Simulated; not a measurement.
# Pd3Tl3Y3, PBEsol: a self-consistent calculation at fixed positions

Program: an electronic-structure code (development build), plane waves with its own PAW datasets. The cell is strained, with displaced atoms. It was generated, and needn't be a real material.

## Input

Lengths are in Å, energies in eV and positions fractional. Keys for the starting density, mixing and convergence are left out.

```yaml
crystal:
  lattice:
    - [3.926651, 6.809318, -0.005003]
    - [-3.914366, 6.802225, -0.002187]
    - [-0.001363, -0.00201, 3.748657]
  atoms:
    - { symbol: Pd, position: [0.995202, 0.019356, 0.499769] }
    - { symbol: Tl, position: [0.266348, 0.754582, 0.99112] }
    - { symbol: Tl, position: [0.746973, 0.001549, 0.972161] }
    - { symbol: Tl, position: [0.986135, 0.251167, 0.042332] }
    - { symbol: Pd, position: [0.321023, 0.340046, 0.047025] }
    - { symbol: Pd, position: [0.678869, 0.654054, 0.025277] }
    - { symbol: "Y", position: [0.567892, 0.42892, 0.484396] }
    - { symbol: "Y", position: [0.422022, 0.998955, 0.525898] }
    - { symbol: "Y", position: [0.992208, 0.602463, 0.477112] }
kpoints:
  mp_grid: { grid: [3, 3, 5], shift: [0.0, 0.0, 0.0] }
magnetization:
  spin_polarized: false
scf:
  occupations: { method: methfessel_paxton, width: 0.0125 }
  lower_state_search: "off"
hamiltonian:
  pseudopotentials: { kind: paw }
  xc: pbesol
basis:
  ecutwfc: 420
```

## Result

- Free energy: -65997.7983 eV per cell, -7333.0887 eV per atom (its zero depends on the PAW datasets)
- Energy extrapolated to zero smearing: -65997.7982 eV per cell
- Valence electrons: 126
- k-points at the start of the run: 23
- Spin: not polarised

Electrons near each atom are the smooth valence density's integral over a sphere (radii in Å: Pd 1.40, Tl 1.40, Y 1.40). The spheres may overlap, only waves up to 11 Å⁻¹ are summed, and the values aren't ionic charges.

| Atom | Electrons |
|---|---|
| Pd 1 | 17.50 |
| Tl 2 | 11.46 |
| Tl 3 | 11.46 |
| Tl 4 | 11.52 |
| Pd 5 | 17.29 |
| Pd 6 | 17.34 |
| Y 7 | 8.86 |
| Y 8 | 8.82 |
| Y 9 | 8.84 |

Long-wave Fourier components of the smooth valence density, as its integral over the cell times exp(-iG·r), in electrons:

| h k l | d, Å | Re | Im |
|---|---|---|---|
| 1 1 0 | 6.806 | 4.96 | -2.31 |
| 1 0 0 | 6.800 | 4.81 | 1.46 |
| 0 1 0 | 6.789 | 3.26 | -0.85 |
| 2 1 0 | 3.930 | 23.8 | -5.98 |
| 1 2 0 | 3.924 | 24.0 | 2.23 |
| 1 -1 0 | 3.921 | 24.4 | 7.12 |
| 0 0 1 | 3.749 | 18.5 | -6.96 |
| 2 2 0 | 3.403 | 3.92 | -6.52 |
| 2 0 0 | 3.400 | 2.08 | 4.45 |
| 0 2 0 | 3.394 | 5.91 | -4.04 |
| 1 1 -1 | 3.285 | -12.0 | -3.28 |
| 1 0 -1 | 3.284 | -10.6 | 1.33 |
| 1 1 1 | 3.282 | -13.9 | 1.63 |
| 0 1 1 | 3.282 | -17.8 | 7.33 |

This state isn't known to be the ground state.
